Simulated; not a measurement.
# B3N6NaSr4, r2SCAN: a self-consistent calculation at fixed positions

Program: an electronic-structure code (development build), plane waves with its own PAW datasets. The cell is strained, with displaced atoms. It was generated, and needn't be a real material.

## Input

Lengths are in Å, energies in eV and positions fractional. Keys for the starting density, mixing and convergence are left out.

```yaml
crystal:
  lattice:
    - [-3.517617, 3.816369, 3.738988]
    - [3.496558, -3.892782, 3.794341]
    - [3.829514, 4.204679, -3.8154]
  atoms:
    - { symbol: B, position: [0.999114, 0.495214, 0.496514] }
    - { symbol: B, position: [0.506153, 0.998171, 0.49499] }
    - { symbol: B, position: [0.503211, 0.505201, 0.0044] }
    - { symbol: "N", position: [0.012527, 0.328037, 0.321281] }
    - { symbol: "N", position: [0.33594, 0.012662, 0.344655] }
    - { symbol: "N", position: [0.006219, 0.683317, 0.682355] }
    - { symbol: "N", position: [0.681463, 0.014596, 0.682554] }
    - { symbol: "N", position: [0.318164, 0.319359, 0.995469] }
    - { symbol: "N", position: [0.671033, 0.681362, 0.002533] }
    - { symbol: Na, position: [0.995942, 0.995386, 0.99354] }
    - { symbol: Sr, position: [0.495804, 0.494285, 0.496372] }
    - { symbol: Sr, position: [0.497865, 0.995116, 0.002048] }
    - { symbol: Sr, position: [0.001898, 0.004582, 0.506978] }
    - { symbol: Sr, position: [0.005767, 0.508795, 0.006623] }
kpoints:
  mp_grid: { grid: [4, 4, 3], shift: [0.5, 0.0, 0.5] }
magnetization:
  spin_polarized: false
scf:
  occupations: { method: fermi_dirac }
  lower_state_search: "off"
hamiltonian:
  pseudopotentials: { kind: paw }
  xc: r2scan
basis:
  ecutwfc: 500
```

## Result

- Free energy: -18504.3923 eV per cell, -1321.7423 eV per atom (its zero depends on the PAW datasets)
- Energy extrapolated to zero smearing: -18504.3923 eV per cell
- Valence electrons: 88
- k-points at the start of the run: 24
- Spin: not polarised

Electrons near each atom are the smooth valence density's integral over a sphere (radii in Å: B 1.15, N 1.02, Na 1.40, Sr 1.40). The spheres may overlap, only waves up to 11 Å⁻¹ are summed, and the values aren't ionic charges.

| Atom | Electrons |
|---|---|
| B 1 | 4.54 |
| B 2 | 4.20 |
| B 3 | 4.48 |
| N 4 | 5.14 |
| N 5 | 5.11 |
| N 6 | 5.09 |
| N 7 | 5.03 |
| N 8 | 5.07 |
| N 9 | 5.15 |
| Na 10 | 8.51 |
| Sr 11 | 8.04 |
| Sr 12 | 8.05 |
| Sr 13 | 8.03 |
| Sr 14 | 8.04 |

Long-wave Fourier components of the smooth valence density, as its integral over the cell times exp(-iG·r), in electrons:

| h k l | d, Å | Re | Im |
|---|---|---|---|
| 0 0 1 | 5.628 | 6.70 | 0.42 |
| 0 1 -1 | 5.537 | 6.44 | 0.18 |
| 1 0 0 | 5.432 | 6.62 | -0.77 |
| 1 0 -1 | 5.257 | 7.01 | -0.28 |
| 0 1 0 | 5.233 | 7.09 | -0.24 |
| 1 -1 0 | 5.190 | 6.78 | 0.50 |
| 1 -1 1 | 4.000 | 0.84 | 0.93 |
| 1 1 -1 | 3.766 | 0.40 | -1.58 |
| 1 -1 -1 | 3.654 | 0.19 | 0.33 |
| 0 1 -2 | 3.300 | -5.36 | -0.17 |
| 1 0 1 | 3.249 | -5.40 | 1.30 |
| 1 1 -2 | 3.155 | -5.72 | -0.03 |
| 1 0 -2 | 3.137 | -6.89 | -0.17 |
| 1 -2 1 | 3.111 | -4.84 | 0.13 |

This state isn't known to be the ground state.
